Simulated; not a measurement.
# B2Fe4, HSE06: a self-consistent calculation at fixed positions

Program: an electronic-structure code (development build), plane waves with its own PAW datasets. The cell matches entry 1511153 of the Crystallography Open Database, at 1.025 times its volume per atom.

## Input

Lengths are in Å, energies in eV and positions fractional. Keys for the starting density, mixing and convergence are left out.

```yaml
crystal:
  lattice:
    - [-2.57538332, 2.57538332, 2.14186802]
    - [2.57538332, -2.57538332, 2.14186802]
    - [2.57538332, 2.57538332, -2.14186802]
  atoms:
    - { symbol: B, position: [0.25, 0.25, 0.0], spin: 0.0 }
    - { symbol: B, position: [0.75, 0.75, 0.0], spin: 0.0 }
    - { symbol: Fe, position: [0.6661, 0.1661, 0.8322], spin: 4.0 }
    - { symbol: Fe, position: [0.1661, 0.3339, 0.5], spin: 4.0 }
    - { symbol: Fe, position: [0.3339, 0.8339, 0.1678], spin: 4.0 }
    - { symbol: Fe, position: [0.8339, 0.6661, 0.5], spin: 4.0 }
kpoints:
  mp_grid: { grid: [6, 6, 5], shift: [0, 0, 0] }
magnetization:
  spin_polarized: true
scf:
  occupations: { method: fermi_dirac }
hamiltonian:
  pseudopotentials: { kind: paw }
  xc: hse06
basis:
  ecutwfc: 420
```

## Result

- Free energy: -18229.1426 eV per cell, -3038.1904 eV per atom (its zero depends on the PAW datasets)
- Energy extrapolated to zero smearing: -18229.1130 eV per cell
- Valence electrons: 70
- k-points at the start of the run: 55
- Spin: collinear
- Total spin moment of the cell: about 10.5 μB

Electrons near each atom are the smooth valence density's integral over a sphere (radii in Å: B 1.15, Fe 1.40). The spheres may overlap, only waves up to 11 Å⁻¹ are summed, and the values aren't ionic charges. The spin moments are the program's own, from other spheres that don't overlap.

| Atom | Electrons | Spin moment, μB |
|---|---|---|
| B 1 | 3.10 | -0.25 |
| B 2 | 3.10 | -0.25 |
| Fe 3 | 16.19 | 2.85 |
| Fe 4 | 16.19 | 2.85 |
| Fe 5 | 16.19 | 2.85 |
| Fe 6 | 16.19 | 2.85 |

Long-wave Fourier components of the smooth valence density, as its integral over the cell times exp(-iG·r), in electrons:

| h k l | d, Å | Re | Im |
|---|---|---|---|
| 0 0 1 | 3.642 | -9.27 | 0.00 |
| 1 -1 0 | 3.642 | -9.27 | 0.00 |
| 1 -1 1 | 2.575 | -18.4 | 0.00 |
| 1 -1 -1 | 2.575 | -18.4 | 0.00 |
| 1 1 -1 | 2.142 | 34.3 | 0.00 |
| 0 1 1 | 2.029 | 25.4 | 0.00 |
| 0 1 -2 | 2.029 | -25.4 | 0.00 |
| 1 0 1 | 2.029 | -25.4 | 0.00 |
| 1 0 -2 | 2.029 | 25.4 | 0.00 |
| 1 -2 0 | 2.029 | -25.4 | 0.00 |
| 1 -2 1 | 2.029 | 25.4 | 0.00 |
| 2 -1 0 | 2.029 | 25.4 | 0.00 |
| 2 -1 -1 | 2.029 | -25.4 | 0.00 |
| 0 2 -1 | 1.846 | -8.45 | 0.00 |

This state isn't known to be the ground state.
